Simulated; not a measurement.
# Ag4W2, a composed functional: a self-consistent calculation at fixed positions

Program: an electronic-structure code (development build), plane waves with its own PAW datasets. The cell is a known structure type with other elements put in, at an estimated volume. It was generated, and needn't be a real material.

## Input

Lengths are in Å, energies in eV and positions fractional. Keys for the starting density, mixing and convergence are left out.

```yaml
crystal:
  lattice:
    - [0.0, 4.4363174, 0.0]
    - [3.4409902, -2.2181592, 3.85807964]
    - [3.4409902, 2.2181592, -3.85807964]
  atoms:
    - { symbol: Ag, position: [0.33, 0.28, 0.12] }
    - { symbol: Ag, position: [0.33, 0.88, 0.72] }
    - { symbol: Ag, position: [0.67, 0.12, 0.28] }
    - { symbol: Ag, position: [0.67, 0.72, 0.88] }
    - { symbol: W, position: [0.895, 0.645, 0.355] }
    - { symbol: W, position: [0.105, 0.355, 0.645] }
kpoints:
  mp_grid: { grid: [5, 4, 4], shift: [0.0, 0.5, 0.5] }
magnetization:
  spin_polarized: false
scf:
  occupations: { method: fermi_dirac, width: 0.036 }
  lower_state_search: "off"
hamiltonian:
  pseudopotentials: { kind: paw }
  xc: { exchange: slater, correlation: lda }
basis:
  ecutwfc: 420
```

## Result

- Free energy: -50083.7492 eV per cell, -8347.2915 eV per atom (its zero depends on the PAW datasets)
- Energy extrapolated to zero smearing: -50083.7338 eV per cell
- Valence electrons: 104
- k-points at the start of the run: 26
- Spin: not polarised

Electrons near each atom are the smooth valence density's integral over a sphere (radii in Å: Ag 1.40, W 1.40). The spheres may overlap, only waves up to 11 Å⁻¹ are summed, and the values aren't ionic charges.

| Atom | Electrons |
|---|---|
| Ag 1 | 18.27 |
| Ag 2 | 18.27 |
| Ag 3 | 18.27 |
| Ag 4 | 18.27 |
| W 5 | 11.94 |
| W 6 | 11.94 |

Long-wave Fourier components of the smooth valence density, as its integral over the cell times exp(-iG·r), in electrons:

| h k l | d, Å | Re | Im |
|---|---|---|---|
| 0 0 1 | 5.136 | 4.19 | 0.00 |
| 0 1 0 | 5.136 | 4.19 | 0.00 |
| 0 1 -1 | 3.858 | 27.0 | 0.00 |
| 1 0 0 | 3.846 | -13.8 | 0.00 |
| 1 -1 1 | 3.846 | 13.8 | 0.00 |
| 0 1 1 | 3.441 | -28.0 | 0.00 |
| 1 0 -1 | 2.681 | -24.1 | 0.00 |
| 1 1 0 | 2.681 | -24.1 | 0.00 |
| 1 -2 1 | 2.681 | 24.1 | 0.00 |
| 1 -1 2 | 2.681 | 24.1 | 0.00 |
| 0 0 2 | 2.568 | -21.9 | 0.00 |
| 0 2 0 | 2.568 | -21.9 | 0.00 |
| 1 1 1 | 2.564 | 26.4 | 0.00 |
| 1 0 2 | 2.564 | -26.4 | 0.00 |

This state isn't known to be the ground state.
